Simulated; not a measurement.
# F12Fe2Nb, PBE +U: a self-consistent calculation at fixed positions

Program: an electronic-structure code (development build), plane waves with its own PAW datasets. The cell is a crystal's, with a point defect. It was generated, and needn't be a real material.

## Input

Lengths are in Å, energies in eV and positions fractional. Keys for the starting density, mixing and convergence are left out.

```yaml
crystal:
  lattice:
    - [5.398781, 3.138234, -4.671357]
    - [-2.697581, 4.725047, 0.013896]
    - [2.695443, 1.587667, 4.679171]
  atoms:
    - { symbol: F, position: [0.041739, 0.208807, 0.314078], spin: 0.0 }
    - { symbol: F, position: [0.548656, 0.709205, 0.789148], spin: 0.0 }
    - { symbol: F, position: [0.250848, 0.595668, 0.505406], spin: 0.0 }
    - { symbol: F, position: [0.737604, 0.100113, 0.003681], spin: 0.0 }
    - { symbol: F, position: [0.448576, 0.211779, 0.733554], spin: 0.0 }
    - { symbol: F, position: [0.953599, 0.699668, 0.221943], spin: 0.0 }
    - { symbol: F, position: [0.454646, 0.276455, 0.18947], spin: 0.0 }
    - { symbol: F, position: [0.951548, 0.793835, 0.674777], spin: 0.0 }
    - { symbol: F, position: [0.253906, 0.925104, 0.996412], spin: 0.0 }
    - { symbol: F, position: [0.75929, 0.416317, 0.517765], spin: 0.0 }
    - { symbol: F, position: [0.048651, 0.300728, 0.783245], spin: 0.0 }
    - { symbol: F, position: [0.550087, 0.803595, 0.290397], spin: 0.0 }
    - { symbol: Fe, position: [0.004564, 0.005932, 0.002665], spin: 4.0 }
    - { symbol: Fe, position: [0.483995, 0.509091, 0.506252], spin: -4.0 }
    - { symbol: Nb, position: [0.512448, 0.005597, 0.998068], spin: -1.0 }
kpoints:
  mp_grid: { grid: [3, 4, 3], shift: [0.5, 0.5, 0.5] }
magnetization:
  spin_polarized: true
scf:
  occupations: { method: methfessel_paxton, width: 0.0853 }
hamiltonian:
  pseudopotentials: { kind: paw }
  xc: pbe
  hubbard:
    projectors: all-electron-ortho-atomic
    sites:
      - { species: Fe, l: d, u_eff: 6.4 }
      - { species: Nb, l: d, u_eff: 1.51 }
total_charge: -1
basis:
  ecutwfc: 420
```

## Result

- Free energy: -23202.4262 eV per cell, -1546.8284 eV per atom (its zero depends on the PAW datasets)
- Energy extrapolated to zero smearing: -23202.4255 eV per cell
- Valence electrons: 130
- k-points at the start of the run: 18
- Spin: collinear
- Total spin moment of the cell: about 2.0 μB

Electrons near each atom are the smooth valence density's integral over a sphere (radii in Å: F 0.96, Fe 1.40, Nb 1.40). The spheres may overlap, only waves up to 11 Å⁻¹ are summed, and the values aren't ionic charges. The spin moments are the program's own, from other spheres that don't overlap.

| Atom | Electrons | Spin moment, μB |
|---|---|---|
| F 1 | 6.55 | 0.32 |
| F 2 | 6.73 | -0.02 |
| F 3 | 6.68 | -0.04 |
| F 4 | 6.78 | 0.01 |
| F 5 | 6.76 | -0.01 |
| F 6 | 6.55 | 0.30 |
| F 7 | 6.75 | -0.01 |
| F 8 | 6.50 | 0.40 |
| F 9 | 6.73 | 0.04 |
| F 10 | 6.57 | 0.18 |
| F 11 | 6.57 | 0.28 |
| F 12 | 6.73 | -0.01 |
| Fe 13 | 14.98 | 3.97 |
| Fe 14 | 15.52 | -3.29 |
| Nb 15 | 12.02 | -0.02 |

Long-wave Fourier components of the smooth valence density, as its integral over the cell times exp(-iG·r), in electrons:

| h k l | d, Å | Re | Im |
|---|---|---|---|
| 1 0 0 | 7.787 | -10.8 | -0.89 |
| 0 0 1 | 5.620 | 8.05 | 1.60 |
| 0 1 0 | 5.441 | 9.69 | -0.79 |
| 1 0 -1 | 4.676 | 11.2 | 2.37 |
| 1 1 0 | 4.471 | 14.0 | 0.18 |
| 1 -1 0 | 4.449 | 15.8 | 1.66 |
| 1 0 1 | 4.447 | 12.5 | -0.64 |
| 0 1 1 | 3.929 | 51.3 | -7.29 |
| 2 0 0 | 3.894 | 48.6 | 0.82 |
| 0 1 -1 | 3.890 | 49.2 | -2.45 |
| 1 -1 -1 | 3.555 | -8.42 | -4.72 |
| 1 1 -1 | 3.538 | -9.81 | -0.64 |
| 1 1 1 | 3.462 | -7.58 | 1.58 |
| 1 -1 1 | 3.425 | -8.64 | -2.21 |

This state isn't known to be the ground state.
